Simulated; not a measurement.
# W2Cl8S2, r2SCAN: a self-consistent calculation at fixed positions

Program: an electronic-structure code (development build), plane waves with its own PAW datasets. The cell is strained, with displaced atoms. It was generated, and needn't be a real material.

## Input

Lengths are in Å, energies in eV and positions fractional. Keys for the starting density, mixing and convergence are left out.

```yaml
crystal:
  lattice:
    - [8.472772, -0.018811, 0.026677]
    - [-2.271811, 5.856564, 0.02051]
    - [-1.728268, -0.109142, 6.89457]
  atoms:
    - { symbol: W, position: [0.767351, 0.106958, 0.238126] }
    - { symbol: W, position: [0.214356, 0.837264, 0.736642] }
    - { symbol: Cl, position: [0.520216, 0.07679, 0.257444] }
    - { symbol: Cl, position: [0.48502, 0.925782, 0.749261] }
    - { symbol: Cl, position: [0.085313, 0.108791, 0.342672] }
    - { symbol: Cl, position: [0.924724, 0.891052, 0.637768] }
    - { symbol: S, position: [0.70581, 0.318391, 0.96792] }
    - { symbol: S, position: [0.288398, 0.675342, 0.033369] }
    - { symbol: Cl, position: [0.716976, 0.463827, 0.451354] }
    - { symbol: Cl, position: [0.283388, 0.557696, 0.548173] }
    - { symbol: Cl, position: [0.905707, 0.769742, 0.157422] }
    - { symbol: Cl, position: [0.104636, 0.231508, 0.842872] }
kpoints:
  mp_grid: { grid: [3, 3, 3], shift: [0.0, 0.5, 0.5] }
magnetization:
  spin_polarized: false
scf:
  occupations: { method: cold, width: 0.0501 }
  lower_state_search: "off"
hamiltonian:
  pseudopotentials: { kind: paw }
  xc: r2scan
basis:
  ecutwfc: 500
```

## Result

- Free energy: -31270.8129 eV per cell, -2605.9011 eV per atom (its zero depends on the PAW datasets)
- Energy extrapolated to zero smearing: -31270.8129 eV per cell
- Valence electrons: 96
- k-points at the start of the run: 14
- Spin: not polarised

Electrons near each atom are the smooth valence density's integral over a sphere (radii in Å: W 1.40, Cl 1.28, S 1.32). The spheres may overlap, only waves up to 11 Å⁻¹ are summed, and the values aren't ionic charges.

| Atom | Electrons |
|---|---|
| W 1 | 12.29 |
| W 2 | 12.23 |
| Cl 3 | 6.41 |
| Cl 4 | 6.37 |
| Cl 5 | 6.18 |
| Cl 6 | 6.17 |
| S 7 | 5.12 |
| S 8 | 5.12 |
| Cl 9 | 6.09 |
| Cl 10 | 6.15 |
| Cl 11 | 6.09 |
| Cl 12 | 6.08 |

Long-wave Fourier components of the smooth valence density, as the integral over the cell of the density times exp(-iG·r), in electrons:

| h k l | d, Å | Re | Im |
|---|---|---|---|
| 1 0 0 | 7.684 | 7.58 | -0.27 |
| 0 0 1 | 6.900 | -2.62 | -0.48 |
| 0 1 0 | 5.851 | 19.8 | 3.11 |
| 1 0 -1 | 5.840 | -26.9 | 0.67 |
| 1 -1 0 | 5.747 | -13.8 | 1.14 |
| 1 -1 -1 | 4.809 | -12.3 | 3.91 |
| 1 0 1 | 4.635 | 23.1 | 1.94 |
| 0 1 -1 | 4.489 | 17.3 | 0.63 |
| 0 1 1 | 4.437 | -13.2 | -4.81 |
| 1 -1 1 | 4.106 | -1.97 | -0.65 |
| 1 1 0 | 4.016 | 18.4 | 3.73 |
| 2 -1 0 | 3.916 | 26.4 | 0.29 |
| 2 0 0 | 3.842 | -14.9 | -3.00 |
| 2 -1 -1 | 3.791 | 5.88 | -1.81 |

This state isn't known to be the ground state.
